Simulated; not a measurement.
# Gd2S6La2, PBE: a self-consistent calculation at fixed positions

Program: an electronic-structure code (development build), plane waves with its own PAW datasets. The cell is a known structure type with other elements put in, then strained and with its atoms displaced. It was generated, and needn't be a real material.

## Input

Lengths are in Å, energies in eV and positions fractional. Keys for the starting density, mixing and convergence are left out.

```yaml
crystal:
  lattice:
    - [3.87882, 0.009693, -0.020362]
    - [1.923807, -6.217712, -0.01822]
    - [0.049373, -0.01211, -9.433542]
  atoms:
    - { symbol: Gd, position: [0.997461, 0.00249, 0.004924] }
    - { symbol: Gd, position: [0.989483, 0.985567, 0.487329] }
    - { symbol: S, position: [0.405575, 0.275236, 0.943818] }
    - { symbol: S, position: [0.606838, 0.747423, 0.451884] }
    - { symbol: S, position: [0.605036, 0.70021, 0.054071] }
    - { symbol: S, position: [0.403166, 0.285894, 0.523958] }
    - { symbol: S, position: [0.095647, 0.826716, 0.748647] }
    - { symbol: S, position: [0.949368, 0.156815, 0.253712] }
    - { symbol: La, position: [0.754755, 0.509415, 0.748035] }
    - { symbol: La, position: [0.289063, 0.476321, 0.263621] }
kpoints:
  mp_grid: { grid: [5, 3, 2], shift: [0.0, 0.0, 0.5] }
magnetization:
  spin_polarized: false
scf:
  occupations: { method: fermi_dirac }
  lower_state_search: "off"
hamiltonian:
  pseudopotentials: { kind: paw }
  xc: pbe
basis:
  ecutwfc: 420
```

## Result

- Free energy: -36581.7918 eV per cell, -3658.1792 eV per atom (its zero depends on the PAW datasets)
- Energy extrapolated to zero smearing: -36580.9794 eV per cell
- Valence electrons: 94
- k-points at the start of the run: 15
- Spin: not polarised

Electrons near each atom are the smooth valence density's integral over a sphere (radii in Å: Gd 1.40, S 1.32, La 1.40). The spheres may overlap, only waves up to 11 Å⁻¹ are summed, and the values aren't ionic charges.

| Atom | Electrons |
|---|---|
| Gd 1 | 16.01 |
| Gd 2 | 16.21 |
| S 3 | 5.42 |
| S 4 | 5.53 |
| S 5 | 5.37 |
| S 6 | 5.44 |
| S 7 | 5.48 |
| S 8 | 5.59 |
| La 9 | 8.17 |
| La 10 | 8.23 |

Long-wave Fourier components of the smooth valence density, as its integral over the cell times exp(-iG·r), in electrons:

| h k l | d, Å | Re | Im |
|---|---|---|---|
| 0 0 1 | 9.433 | -1.42 | -2.57 |
| 0 1 0 | 6.223 | 15.9 | 0.65 |
| 0 1 1 | 5.200 | -4.64 | -3.49 |
| 0 1 -1 | 5.188 | 4.16 | 0.54 |
| 0 0 2 | 4.717 | 19.9 | 3.80 |
| 0 1 2 | 3.764 | 31.2 | 1.78 |
| 0 1 -2 | 3.754 | 27.9 | -0.28 |
| 1 0 0 | 3.708 | 18.0 | 0.63 |
| 1 1 0 | 3.698 | 24.1 | 1.80 |
| 1 0 1 | 3.462 | -4.36 | -0.24 |
| 1 1 1 | 3.455 | 3.80 | -4.43 |
| 1 0 -1 | 3.440 | 4.65 | -0.07 |
| 1 1 -1 | 3.430 | -2.10 | -1.23 |
| 0 0 3 | 3.144 | 0.27 | -4.77 |

This state isn't known to be the ground state.
